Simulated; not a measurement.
# Fe4As4Pt2Ge4, r2SCAN: a self-consistent calculation at fixed positions

Program: an electronic-structure code (development build), plane waves with its own PAW datasets. The cell is a stack of two films. It was generated, and needn't be a real material.

## Input

Lengths are in Å, energies in eV and positions fractional. Keys for the starting density, mixing and convergence are left out.

```yaml
crystal:
  lattice:
    - [3.089966, 0.002922, 0.000646]
    - [-0.005214, -5.524421, 0.010416]
    - [0.002606, -0.02356, 12.458927]
  atoms:
    - { symbol: Fe, position: [0.820946, 0.720776, 0.463378] }
    - { symbol: Fe, position: [0.337531, 0.698305, 0.267408] }
    - { symbol: Fe, position: [0.302728, 0.213755, 0.215425] }
    - { symbol: Fe, position: [0.830541, 0.226589, 0.028681] }
    - { symbol: As, position: [0.85493, 0.921567, 0.164768] }
    - { symbol: As, position: [0.30825, 0.516203, 0.08722] }
    - { symbol: As, position: [0.343236, 0.033827, 0.413794] }
    - { symbol: As, position: [0.80565, 0.41383, 0.326569] }
    - { symbol: Pt, position: [0.269245, 0.349802, 0.874136] }
    - { symbol: Pt, position: [0.783109, 0.880958, 0.645666] }
    - { symbol: Ge, position: [0.284021, 0.535559, 0.694943] }
    - { symbol: Ge, position: [0.259214, 0.188362, 0.584061] }
    - { symbol: Ge, position: [0.772984, 0.694186, 0.936056] }
    - { symbol: Ge, position: [0.773253, 0.032495, 0.811083] }
kpoints:
  mp_grid: { grid: [6, 3, 2], shift: [0.0, 0.5, 0.0] }
magnetization:
  spin_polarized: false
scf:
  occupations: { method: fermi_dirac }
  lower_state_search: "off"
hamiltonian:
  pseudopotentials: { kind: paw }
  xc: r2scan
basis:
  ecutwfc: 500
```

## Result

- Free energy: -79682.1430 eV per cell, -5691.5816 eV per atom (its zero depends on the PAW datasets)
- Energy extrapolated to zero smearing: -79681.9352 eV per cell
- Valence electrons: 216
- k-points at the start of the run: 20
- Spin: not polarised

Electrons near each atom are the smooth valence density's integral over a sphere (radii in Å: Fe 1.40, As 1.40, Pt 1.40, Ge 1.40). The spheres may overlap, only waves up to 11 Å⁻¹ are summed, and the values aren't ionic charges.

| Atom | Electrons |
|---|---|
| Fe 1 | 15.76 |
| Fe 2 | 16.25 |
| Fe 3 | 16.36 |
| Fe 4 | 16.01 |
| As 5 | 14.55 |
| As 6 | 14.55 |
| As 7 | 14.35 |
| As 8 | 14.54 |
| Pt 9 | 17.41 |
| Pt 10 | 17.54 |
| Ge 11 | 13.16 |
| Ge 12 | 13.38 |
| Ge 13 | 13.09 |
| Ge 14 | 13.45 |

Long-wave Fourier components of the smooth valence density, as its integral over the cell times exp(-iG·r), in electrons:

| h k l | d, Å | Re | Im |
|---|---|---|---|
| 0 0 1 | 12.459 | 5.35 | -13.9 |
| 0 0 2 | 6.229 | -10.6 | -3.17 |
| 0 1 0 | 5.524 | 0.98 | -4.07 |
| 0 1 1 | 5.057 | -16.5 | -13.8 |
| 0 1 -1 | 5.043 | -17.8 | -23.4 |
| 0 0 3 | 4.153 | 3.43 | 11.3 |
| 0 1 2 | 4.141 | 0.59 | -11.6 |
| 0 1 -2 | 4.125 | -1.72 | 8.96 |
| 0 1 3 | 3.326 | -18.7 | -0.03 |
| 0 1 -3 | 3.314 | -26.7 | 4.44 |
| 0 0 4 | 3.115 | -11.1 | 11.3 |
| 1 0 0 | 3.090 | 2.39 | -0.83 |
| 1 0 1 | 2.999 | -5.32 | 11.5 |
| 1 0 -1 | 2.999 | 14.2 | 2.84 |

This state isn't known to be the ground state.
